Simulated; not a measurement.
# Y2As2O8, a composed functional: a self-consistent calculation at fixed positions

Program: an electronic-structure code (development build), plane waves with its own PAW datasets. The cell matches entry 1010919 of the Crystallography Open Database, at 1.010 times its volume per atom.

## Input

Lengths are in Å, energies in eV and positions fractional. Keys for the starting density, mixing and convergence are left out.

```yaml
crystal:
  lattice:
    - [-3.45665699, 3.45665699, 3.14510634]
    - [3.45665699, -3.45665699, 3.14510634]
    - [3.45665699, 3.45665699, -3.14510634]
  atoms:
    - { symbol: "Y", position: [0.0, 0.0, 0.0] }
    - { symbol: "Y", position: [0.75, 0.25, 0.5] }
    - { symbol: As, position: [0.5, 0.5, 0.0] }
    - { symbol: As, position: [0.25, 0.75, 0.5] }
    - { symbol: O, position: [0.477, 0.301, 0.176] }
    - { symbol: O, position: [0.051, 0.375, 0.324] }
    - { symbol: O, position: [0.125, 0.301, 0.824] }
    - { symbol: O, position: [0.051, 0.727, 0.676] }
    - { symbol: O, position: [0.273, 0.949, 0.324] }
    - { symbol: O, position: [0.699, 0.523, 0.824] }
    - { symbol: O, position: [0.625, 0.949, 0.676] }
    - { symbol: O, position: [0.699, 0.875, 0.176] }
kpoints:
  mp_grid: { grid: [4, 4, 4], shift: [0.5, 0.5, 0.5] }
magnetization:
  spin_polarized: false
scf:
  occupations: { method: fermi_dirac }
  lower_state_search: "off"
hamiltonian:
  pseudopotentials: { kind: paw }
  xc: { exchange: b88, correlation: pbe }
basis:
  ecutwfc: 420
```

## Result

- Free energy: -22014.4431 eV per cell, -1834.5369 eV per atom (its zero depends on the PAW datasets)
- Energy extrapolated to zero smearing: -22014.4431 eV per cell
- Valence electrons: 100
- k-points at the start of the run: 11
- Spin: not polarised

Electrons near each atom are the smooth valence density's integral over a sphere (radii in Å: Y 1.40, As 1.40, O 0.95). The spheres may overlap, only waves up to 11 Å⁻¹ are summed, and the values aren't ionic charges.

| Atom | Electrons |
|---|---|
| Y 1 | 9.19 |
| Y 2 | 9.19 |
| As 3 | 16.07 |
| As 4 | 16.07 |
| O 5 | 5.79 |
| O 6 | 5.79 |
| O 7 | 5.79 |
| O 8 | 5.79 |
| O 9 | 5.79 |
| O 10 | 5.79 |
| O 11 | 5.79 |
| O 12 | 5.79 |

Long-wave Fourier components of the smooth valence density, as its integral over the cell times exp(-iG·r), in electrons:

| h k l | d, Å | Re | Im |
|---|---|---|---|
| 1 0 -1 | 4.653 | -3.68 | 3.68 |
| 0 1 0 | 4.653 | -3.68 | 3.68 |
| 0 1 -1 | 4.653 | -3.68 | -3.68 |
| 1 0 0 | 4.653 | -3.68 | -3.68 |
| 1 -1 1 | 3.457 | 41.2 | 0.00 |
| 1 -1 -1 | 3.457 | 41.2 | 0.00 |
| 0 1 1 | 2.775 | -12.5 | -12.5 |
| 0 1 -2 | 2.775 | -12.5 | 12.5 |
| 1 0 1 | 2.775 | -12.5 | 12.5 |
| 1 0 -2 | 2.775 | -12.5 | -12.5 |
| 1 -2 0 | 2.775 | -12.5 | 12.5 |
| 1 -2 1 | 2.775 | -12.5 | -12.5 |
| 2 -1 0 | 2.775 | -12.5 | 12.5 |
| 2 -1 -1 | 2.775 | -12.5 | -12.5 |

This state isn't known to be the ground state.
